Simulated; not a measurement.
# Fe4B2, a composed functional: a self-consistent calculation at fixed positions

Program: an electronic-structure code (development build), plane waves with its own PAW datasets. The cell is a known structure type with other elements put in, at an estimated volume. It was generated, and needn't be a real material.

## Input

Lengths are in Å, energies in eV and positions fractional. Keys for the starting density, mixing and convergence are left out.

```yaml
crystal:
  lattice:
    - [-2.56091801, 2.56091801, 2.13171199]
    - [2.56091801, -2.56091801, 2.13171199]
    - [2.56091801, 2.56091801, -2.13171199]
  atoms:
    - { symbol: Fe, position: [0.667, 0.167, 0.834], spin: 4.0 }
    - { symbol: Fe, position: [0.167, 0.333, 0.5], spin: 4.0 }
    - { symbol: Fe, position: [0.333, 0.833, 0.166], spin: 4.0 }
    - { symbol: Fe, position: [0.833, 0.667, 0.5], spin: 4.0 }
    - { symbol: B, position: [0.25, 0.25, 0.0] }
    - { symbol: B, position: [0.75, 0.75, 0.0] }
kpoints:
  mp_grid: { grid: [6, 6, 5], shift: [0, 0, 0] }
magnetization:
  spin_polarized: true
scf:
  occupations: { method: fermi_dirac }
hamiltonian:
  pseudopotentials: { kind: paw }
  xc: { exchange: pbe, correlation: pbe, exx: { coeff: 0.303 } }
basis:
  ecutwfc: 420
```

## Result

- Free energy: -18229.1426 eV per cell, -3038.1904 eV per atom (its zero depends on the PAW datasets)
- Energy extrapolated to zero smearing: -18229.1369 eV per cell
- Valence electrons: 70
- k-points at the start of the run: 55
- Spin: collinear
- Total spin moment of the cell: about 10.5 μB

Electrons near each atom are the smooth valence density's integral over a sphere (radii in Å: Fe 1.40, B 1.15). The spheres may overlap, only waves up to 11 Å⁻¹ are summed, and the values aren't ionic charges. The spin moments are the program's own, from other spheres that don't overlap.

| Atom | Electrons | Spin moment, μB |
|---|---|---|
| Fe 1 | 16.25 | 2.89 |
| Fe 2 | 16.25 | 2.89 |
| Fe 3 | 16.25 | 2.89 |
| Fe 4 | 16.25 | 2.89 |
| B 5 | 3.15 | -0.27 |
| B 6 | 3.15 | -0.27 |

Long-wave Fourier components of the smooth valence density, as its integral over the cell times exp(-iG·r), in electrons:

| h k l | d, Å | Re | Im |
|---|---|---|---|
| 0 0 1 | 3.622 | -9.01 | 0.00 |
| 1 -1 0 | 3.622 | -9.01 | 0.00 |
| 1 -1 1 | 2.561 | -18.8 | 0.00 |
| 1 -1 -1 | 2.561 | -18.8 | 0.00 |
| 1 1 -1 | 2.132 | 34.1 | 0.00 |
| 0 1 1 | 2.018 | 25.2 | 0.00 |
| 0 1 -2 | 2.018 | -25.2 | 0.00 |
| 1 0 1 | 2.018 | -25.2 | 0.00 |
| 1 0 -2 | 2.018 | 25.2 | 0.00 |
| 1 -2 0 | 2.018 | -25.2 | 0.00 |
| 1 -2 1 | 2.018 | 25.2 | 0.00 |
| 2 -1 0 | 2.018 | 25.2 | 0.00 |
| 2 -1 -1 | 2.018 | -25.2 | 0.00 |
| 0 2 -1 | 1.837 | -8.24 | 0.00 |

This state isn't known to be the ground state.
